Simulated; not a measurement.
# Re2B4, PBEsol +U with spin-orbit coupling: a self-consistent calculation at fixed positions

Program: an electronic-structure code (development build), plane waves with its own PAW datasets. The cell is strained, with displaced atoms. It was generated, and needn't be a real material.

## Input

Lengths are in Å, energies in eV and positions fractional. Keys for the starting density, mixing and convergence are left out.

```yaml
crystal:
  lattice:
    - [1.477307, 2.562596, -0.000519]
    - [-1.475725, 2.561682, 9.1e-05]
    - [-0.001572, -0.000636, 7.605789]
  atoms:
    - { symbol: Re, position: [0.339397, 0.309694, 0.228855], spin: 2, spin_axis: [-0.00021, -8.0e-05, 1.0] }
    - { symbol: Re, position: [0.666944, 0.685757, 0.740519], spin: 2, spin_axis: [-0.00021, -8.0e-05, 1.0] }
    - { symbol: B, position: [0.290641, 0.359099, 0.549884] }
    - { symbol: B, position: [0.68802, 0.682409, 0.03527] }
    - { symbol: B, position: [0.365661, 0.323976, 0.948843] }
    - { symbol: B, position: [0.656429, 0.617392, 0.448406] }
kpoints:
  mp_grid: { grid: [7, 7, 3], shift: [0.0, 0.0, 0.5] }
magnetization:
  noncollinear: true
  spin_orbit: true
scf:
  occupations: { method: fermi_dirac, width: 0.0262 }
hamiltonian:
  pseudopotentials: { kind: paw_fr }
  xc: pbesol
  hubbard:
    projectors: all-electron-ortho-atomic
    sites: [{ species: Re, l: d, u_eff: 0.73 }]
basis:
  ecutwfc: 420
```

## Result

- Free energy: -22138.0594 eV per cell, -3689.6766 eV per atom (its zero depends on the PAW datasets)
- Energy extrapolated to zero smearing: -22138.0582 eV per cell
- Valence electrons: 42
- k-points at the start of the run: 147
- Spin: spinor wavefunctions, with every site's spin moment under 0.01 μB

Electrons near each atom are the smooth valence density's integral over a sphere (radii in Å: Re 1.40, B 1.15). The spheres may overlap, only waves up to 11 Å⁻¹ are summed, and the values aren't ionic charges.

| Atom | Electrons |
|---|---|
| Re 1 | 14.00 |
| Re 2 | 14.09 |
| B 3 | 3.31 |
| B 4 | 3.43 |
| B 5 | 3.38 |
| B 6 | 3.17 |

Eigenvalues of the Hubbard occupation matrices (spin and orbital together):

- Re 1 5d: 0.52 0.52 0.54 0.54 0.57 0.57 0.63 0.63 0.64 0.64
- Re 2 5d: 0.52 0.52 0.55 0.55 0.57 0.57 0.63 0.63 0.64 0.64

Long-wave Fourier components of the smooth valence density, as its integral over the cell times exp(-iG·r), in electrons:

| h k l | d, Å | Re | Im |
|---|---|---|---|
| 0 0 1 | 7.606 | 1.06 | 0.33 |
| 0 0 2 | 3.803 | -13.7 | -3.57 |
| 1 1 0 | 2.562 | -9.95 | 0.09 |
| 1 0 0 | 2.559 | -8.87 | 0.18 |
| 0 1 0 | 2.558 | -7.43 | -0.16 |
| 0 0 3 | 2.535 | -1.18 | -0.22 |
| 1 1 -1 | 2.428 | -9.71 | 1.47 |
| 1 1 1 | 2.428 | 8.48 | 1.09 |
| 1 0 -1 | 2.426 | 9.24 | -0.88 |
| 1 0 1 | 2.425 | -10.3 | -0.57 |
| 0 1 1 | 2.425 | -10.3 | -1.19 |
| 0 1 -1 | 2.424 | 11.0 | -0.79 |
| 1 1 -2 | 2.125 | 4.20 | -1.35 |
| 1 1 2 | 2.125 | 5.64 | 1.50 |

This state isn't known to be the ground state.
